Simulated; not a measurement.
# V4Ni4Si4, r2SCAN: a self-consistent calculation at fixed positions

Program: an electronic-structure code (development build), plane waves with its own PAW datasets. The cell is a known structure type with other elements put in, at an estimated volume. It was generated, and needn't be a real material.

## Input

Lengths are in Å, energies in eV and positions fractional. Keys for the starting density, mixing and convergence are left out.

```yaml
crystal:
  lattice:
    - [6.04093, 0.0, 0.0]
    - [0.0, 3.649153, 0.0]
    - [0.0, 0.0, 6.956566]
  atoms:
    - { symbol: V, position: [0.025, 0.25, 0.82161] }
    - { symbol: V, position: [0.475, 0.75, 0.32161] }
    - { symbol: V, position: [0.525, 0.25, 0.67839] }
    - { symbol: V, position: [0.975, 0.75, 0.17839] }
    - { symbol: Ni, position: [0.14461, 0.25, 0.4399] }
    - { symbol: Ni, position: [0.35539, 0.75, 0.9399] }
    - { symbol: Ni, position: [0.64461, 0.25, 0.0601] }
    - { symbol: Ni, position: [0.85539, 0.75, 0.5601] }
    - { symbol: Si, position: [0.2666, 0.25, 0.1243] }
    - { symbol: Si, position: [0.2334, 0.75, 0.6243] }
    - { symbol: Si, position: [0.7666, 0.25, 0.3757] }
    - { symbol: Si, position: [0.7334, 0.75, 0.8757] }
kpoints:
  mp_grid: { grid: [3, 5, 3], shift: [0.5, 0.0, 0.0] }
magnetization:
  spin_polarized: false
scf:
  occupations: { method: fermi_dirac }
  lower_state_search: "off"
hamiltonian:
  pseudopotentials: { kind: paw }
  xc: r2scan
basis:
  ecutwfc: 500
```

## Result

- Free energy: -37612.6042 eV per cell, -3134.3837 eV per atom (its zero depends on the PAW datasets)
- Energy extrapolated to zero smearing: -37612.4271 eV per cell
- Valence electrons: 140
- k-points at the start of the run: 12
- Spin: not polarised

Electrons near each atom are the smooth valence density's integral over a sphere (radii in Å: V 1.40, Ni 1.38, Si 1.40). The spheres may overlap, only waves up to 11 Å⁻¹ are summed, and the values aren't ionic charges.

| Atom | Electrons |
|---|---|
| V 1 | 12.13 |
| V 2 | 12.13 |
| V 3 | 12.13 |
| V 4 | 12.13 |
| Ni 5 | 18.21 |
| Ni 6 | 18.21 |
| Ni 7 | 18.21 |
| Ni 8 | 18.21 |
| Si 9 | 3.95 |
| Si 10 | 3.95 |
| Si 11 | 3.95 |
| Si 12 | 3.95 |

Long-wave Fourier components of the smooth valence density, as its integral over the cell times exp(-iG·r), in electrons:

| h k l | d, Å | Re | Im |
|---|---|---|---|
| 1 0 1 | 4.561 | -18.8 | 0.00 |
| 1 0 -1 | 4.561 | -18.8 | 0.00 |
| 0 0 2 | 3.478 | 19.7 | 0.00 |
| 0 1 1 | 3.232 | 6.97 | 0.00 |
| 0 1 -1 | 3.232 | -6.97 | 0.00 |
| 2 0 0 | 3.021 | 14.0 | 0.00 |
| 1 0 2 | 3.014 | 29.3 | 0.00 |
| 1 0 -2 | 3.014 | -29.3 | 0.00 |
| 1 1 1 | 2.849 | 34.2 | 0.00 |
| 1 1 -1 | 2.849 | 34.2 | 0.00 |
| 1 -1 1 | 2.849 | -34.2 | 0.00 |
| 1 -1 -1 | 2.849 | -34.2 | 0.00 |
| 2 0 1 | 2.771 | -9.58 | 0.00 |
| 2 0 -1 | 2.771 | 9.58 | 0.00 |

This state isn't known to be the ground state.
